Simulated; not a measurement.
# As4Pa2, revPBE: a self-consistent calculation at fixed positions

Program: an electronic-structure code (development build), plane waves with its own PAW datasets. The cell is strained, with displaced atoms. It was generated, and needn't be a real material.

## Input

Lengths are in Å, energies in eV and positions fractional. Keys for the starting density, mixing and convergence are left out.

```yaml
crystal:
  lattice:
    - [3.989776, 0.067294, -0.136081]
    - [0.067294, 3.863171, 0.010013]
    - [-0.278712, 0.020508, 8.670226]
  atoms:
    - { symbol: As, position: [0.981491, 0.518684, 0.330022] }
    - { symbol: As, position: [0.482808, 0.074001, 0.650516] }
    - { symbol: As, position: [0.965497, 0.997668, 0.006247] }
    - { symbol: As, position: [0.517025, 0.412175, 0.997969] }
    - { symbol: Pa, position: [0.005927, 0.497395, 0.731865] }
    - { symbol: Pa, position: [0.510928, 0.096723, 0.244042] }
kpoints:
  mp_grid: { grid: [5, 5, 2], shift: [0.0, 0.5, 0.5] }
magnetization:
  spin_polarized: false
scf:
  occupations: { method: fermi_dirac, width: 0.0894 }
  lower_state_search: "off"
hamiltonian:
  pseudopotentials: { kind: paw }
  xc: revpbe
basis:
  ecutwfc: 420
```

## Result

- Free energy: -46766.0409 eV per cell, -7794.3402 eV per atom (its zero depends on the PAW datasets)
- Energy extrapolated to zero smearing: -46765.9761 eV per cell
- Valence electrons: 86
- k-points at the start of the run: 25
- Spin: not polarised

Electrons near each atom are the smooth valence density's integral over a sphere (radii in Å: As 1.40, Pa 1.40). The spheres may overlap, only waves up to 11 Å⁻¹ are summed, and the values aren't ionic charges.

| Atom | Electrons |
|---|---|
| As 1 | 14.33 |
| As 2 | 14.33 |
| As 3 | 14.29 |
| As 4 | 14.48 |
| Pa 5 | 9.76 |
| Pa 6 | 9.95 |

Long-wave Fourier components of the smooth valence density, as its integral over the cell times exp(-iG·r), in electrons:

| h k l | d, Å | Re | Im |
|---|---|---|---|
| 0 0 1 | 8.655 | 12.3 | -1.39 |
| 0 0 2 | 4.328 | -1.40 | -4.29 |
| 1 0 0 | 3.982 | -0.25 | 4.10 |
| 0 1 0 | 3.861 | -0.65 | -13.9 |
| 1 0 -1 | 3.712 | -3.01 | 10.7 |
| 0 1 1 | 3.535 | 3.91 | 2.79 |
| 1 0 1 | 3.529 | 2.89 | -3.55 |
| 0 1 -1 | 3.518 | 0.12 | -9.79 |
| 1 0 -2 | 3.032 | -0.42 | -13.8 |
| 0 1 2 | 2.891 | -0.76 | -18.5 |
| 0 0 3 | 2.885 | 39.5 | 2.95 |
| 0 1 -2 | 2.872 | 9.92 | 15.4 |
| 1 0 2 | 2.838 | -4.08 | 18.5 |
| 1 1 0 | 2.821 | -7.85 | 12.5 |

This state isn't known to be the ground state.
